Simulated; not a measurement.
# Re2Ga2Sn2, r2SCAN: a self-consistent calculation at fixed positions

Program: an electronic-structure code (development build), plane waves with its own PAW datasets. The cell is a known structure type with other elements put in, at an estimated volume. It was generated, and needn't be a real material.

## Input

Lengths are in Å, energies in eV and positions fractional. Keys for the starting density, mixing and convergence are left out.

```yaml
crystal:
  lattice:
    - [3.422581, 0.0, 0.0]
    - [0.0, 3.422581, 0.0]
    - [0.0, 0.0, 8.62985]
  atoms:
    - { symbol: Re, position: [0.75, 0.75, 0.73063] }
    - { symbol: Re, position: [0.25, 0.25, 0.26937] }
    - { symbol: Ga, position: [0.25, 0.25, 0.9146] }
    - { symbol: Ga, position: [0.75, 0.75, 0.0854] }
    - { symbol: Sn, position: [0.75, 0.75, 0.4152] }
    - { symbol: Sn, position: [0.25, 0.25, 0.5848] }
kpoints:
  mp_grid: { grid: [5, 5, 2], shift: [0.0, 0.0, 0.5] }
magnetization:
  spin_polarized: false
scf:
  occupations: { method: fermi_dirac }
  lower_state_search: "off"
hamiltonian:
  pseudopotentials: { kind: paw }
  xc: r2scan
basis:
  ecutwfc: 500
```

## Result

- Free energy: -41417.0357 eV per cell, -6902.8393 eV per atom (its zero depends on the PAW datasets)
- Energy extrapolated to zero smearing: -41417.0300 eV per cell
- Valence electrons: 84
- k-points at the start of the run: 6
- Spin: not polarised

Electrons near each atom are the smooth valence density's integral over a sphere (radii in Å: Re 1.40, Ga 1.40, Sn 1.40). The spheres may overlap, only waves up to 11 Å⁻¹ are summed, and the values aren't ionic charges.

| Atom | Electrons |
|---|---|
| Re 1 | 13.67 |
| Re 2 | 13.67 |
| Ga 3 | 11.96 |
| Ga 4 | 11.96 |
| Sn 5 | 12.75 |
| Sn 6 | 12.75 |

Long-wave Fourier components of the smooth valence density, as its integral over the cell times exp(-iG·r), in electrons:

| h k l | d, Å | Re | Im |
|---|---|---|---|
| 0 0 1 | 8.630 | -4.47 | 0.00 |
| 0 0 2 | 4.315 | -1.20 | 0.00 |
| 0 1 1 | 3.182 | 0.81 | 0.00 |
| 0 1 -1 | 3.182 | -0.81 | 0.00 |
| 1 0 1 | 3.182 | 0.81 | 0.00 |
| 1 0 -1 | 3.182 | -0.81 | 0.00 |
| 0 0 3 | 2.877 | 5.47 | 0.00 |
| 0 1 2 | 2.682 | 5.63 | 0.00 |
| 0 1 -2 | 2.682 | -5.63 | 0.00 |
| 1 0 2 | 2.682 | 5.63 | 0.00 |
| 1 0 -2 | 2.682 | -5.63 | 0.00 |
| 1 1 0 | 2.420 | -41.7 | 0.00 |
| 1 -1 0 | 2.420 | 41.7 | 0.00 |
| 1 1 1 | 2.330 | -0.91 | 0.00 |

This state isn't known to be the ground state.
